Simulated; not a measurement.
# Cu2Cl2Ba2, r2SCAN: a self-consistent calculation at fixed positions

Program: an electronic-structure code (development build), plane waves with its own PAW datasets. The cell is a known structure type with other elements put in, then strained and with its atoms displaced. It was generated, and needn't be a real material.

## Input

Lengths are in Å, energies in eV and positions fractional. Keys for the starting density, mixing and convergence are left out.

```yaml
crystal:
  lattice:
    - [4.628829, 0.087238, 0.133136]
    - [-2.238864, 4.104566, -0.010339]
    - [0.265878, 0.129664, 9.550066]
  atoms:
    - { symbol: Cu, position: [0.324534, 0.627583, 0.753605] }
    - { symbol: Cu, position: [0.628045, 0.350414, 0.256015] }
    - { symbol: Cl, position: [0.375811, 0.68323, 0.220188] }
    - { symbol: Cl, position: [0.54683, 0.329639, 0.727227] }
    - { symbol: Ba, position: [0.912422, 0.962993, 0.995271] }
    - { symbol: Ba, position: [0.984488, 0.921304, 0.510123] }
kpoints:
  mp_grid: { grid: [5, 4, 2], shift: [0.0, 0.5, 0.5] }
magnetization:
  spin_polarized: false
scf:
  occupations: { method: fermi_dirac }
  lower_state_search: "off"
hamiltonian:
  pseudopotentials: { kind: paw }
  xc: r2scan
basis:
  ecutwfc: 500
```

## Result

- Free energy: -27361.9527 eV per cell, -4560.3255 eV per atom (its zero depends on the PAW datasets)
- Energy extrapolated to zero smearing: -27361.9057 eV per cell
- Valence electrons: 72
- k-points at the start of the run: 20
- Spin: not polarised

Electrons near each atom are the smooth valence density's integral over a sphere (radii in Å: Cu 1.40, Cl 1.28, Ba 1.40). The spheres may overlap, only waves up to 11 Å⁻¹ are summed, and the values aren't ionic charges.

| Atom | Electrons |
|---|---|
| Cu 1 | 18.59 |
| Cu 2 | 18.29 |
| Cl 3 | 6.23 |
| Cl 4 | 6.33 |
| Ba 5 | 7.32 |
| Ba 6 | 7.30 |

Long-wave Fourier components of the smooth valence density, as its integral over the cell times exp(-iG·r), in electrons:

| h k l | d, Å | Re | Im |
|---|---|---|---|
| 0 0 1 | 9.536 | 0.02 | 0.85 |
| 0 0 2 | 4.768 | -32.0 | -1.72 |
| 0 1 0 | 4.145 | -15.6 | 2.54 |
| 1 0 0 | 4.099 | -17.1 | -1.53 |
| 1 -1 0 | 3.976 | 0.47 | -1.29 |
| 1 0 1 | 3.854 | 21.1 | 3.63 |
| 0 1 1 | 3.837 | -16.1 | -0.54 |
| 0 1 -1 | 3.766 | 17.1 | 2.70 |
| 1 -1 1 | 3.717 | -22.3 | 6.16 |
| 1 0 -1 | 3.684 | -21.6 | -2.87 |
| 1 -1 -1 | 3.624 | 21.6 | 5.29 |
| 1 0 2 | 3.209 | 29.3 | 7.12 |
| 0 0 3 | 3.179 | 0.30 | 0.73 |
| 0 1 2 | 3.169 | 30.2 | 3.57 |

This state isn't known to be the ground state.
